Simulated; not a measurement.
# OsCl2O2H4, r2SCAN +U: a self-consistent calculation at fixed positions

Program: an electronic-structure code (development build), plane waves with its own PAW datasets. The cell is a crystal's, with a point defect. It was generated, and needn't be a real material.

## Input

Lengths are in Å, energies in eV and positions fractional. Keys for the starting density, mixing and convergence are left out.

```yaml
crystal:
  lattice:
    - [3.721189, 4.395902, 0.094315]
    - [3.727638, -4.401452, 0.07218]
    - [0.442588, -0.009713, -3.651361]
  atoms:
    - { symbol: Os, position: [0.002587, 0.998788, 0.004401] }
    - { symbol: Cl, position: [0.240937, 0.240952, 0.440276] }
    - { symbol: Cl, position: [0.761433, 0.763793, 0.561694] }
    - { symbol: O, position: [0.246313, 0.757071, 0.996961] }
    - { symbol: O, position: [0.757844, 0.243533, 0.999422] }
    - { symbol: H, position: [0.423897, 0.773184, 0.897929] }
    - { symbol: H, position: [0.228238, 0.578114, 0.095737] }
    - { symbol: H, position: [0.578775, 0.231223, 0.093565] }
    - { symbol: H, position: [0.769136, 0.421703, 0.903401] }
kpoints:
  mp_grid: { grid: [3, 3, 5], shift: [0.0, 0.5, 0.5] }
magnetization:
  spin_polarized: true
scf:
  occupations: { method: fermi_dirac, width: 0.1112 }
hamiltonian:
  pseudopotentials: { kind: paw }
  xc: r2scan
  hubbard:
    projectors: all-electron-ortho-atomic
    sites:
      - { species: Os, l: d, u_eff: 3.4 }
      - { species: Cl, l: p, u_eff: 0.0 }
    v: [{ species: [Os, Cl], l: [d, p], v: 0.62, r_cut: 3.021 }]
total_charge: -1
basis:
  ecutwfc: 500
```

## Result

- Free energy: -14757.5550 eV per cell, -1639.7283 eV per atom (its zero depends on the PAW datasets)
- Energy extrapolated to zero smearing: -14757.5530 eV per cell
- Valence electrons: 47
- k-points at the start of the run: 23
- Spin: collinear
- Total spin moment of the cell: about 1.0 μB

Electrons near each atom are the smooth valence density's integral over a sphere (radii in Å: Os 1.40, Cl 1.28, O 0.95, H 0.66). The spheres may overlap, only waves up to 11 Å⁻¹ are summed, and the values aren't ionic charges. The spin moments are the program's own, from other spheres that don't overlap.

| Atom | Electrons | Spin moment, μB |
|---|---|---|
| Os 1 | 14.87 | 0.55 |
| Cl 2 | 6.33 | 0.03 |
| Cl 3 | 6.33 | 0.03 |
| O 4 | 5.92 | 0.00 |
| O 5 | 5.92 | 0.00 |
| H 6 | 0.86 | 0.00 |
| H 7 | 0.85 | 0.00 |
| H 8 | 0.85 | 0.00 |
| H 9 | 0.86 | 0.00 |

Long-wave Fourier components of the smooth valence density, as its integral over the cell times exp(-iG·r), in electrons:

| h k l | d, Å | Re | Im |
|---|---|---|---|
| 0 1 0 | 5.672 | 13.7 | 0.09 |
| 1 0 0 | 5.667 | 13.5 | -0.22 |
| 1 -1 0 | 4.399 | 10.3 | -0.11 |
| 1 1 0 | 3.707 | 12.9 | -0.05 |
| 0 0 1 | 3.660 | 14.3 | -0.11 |
| 0 1 1 | 3.192 | 5.78 | -0.13 |
| 1 0 1 | 3.180 | 5.90 | -0.40 |
| 1 0 -1 | 2.979 | 11.3 | 0.13 |
| 0 1 -1 | 2.971 | 11.4 | 0.28 |
| 0 2 0 | 2.836 | -6.80 | 0.38 |
| 2 0 0 | 2.833 | -6.80 | 0.01 |
| 1 -1 -1 | 2.821 | -6.65 | 0.14 |
| 1 -1 1 | 2.807 | -6.67 | -0.49 |
| 1 1 1 | 2.743 | 23.5 | -0.47 |

This state isn't known to be the ground state.
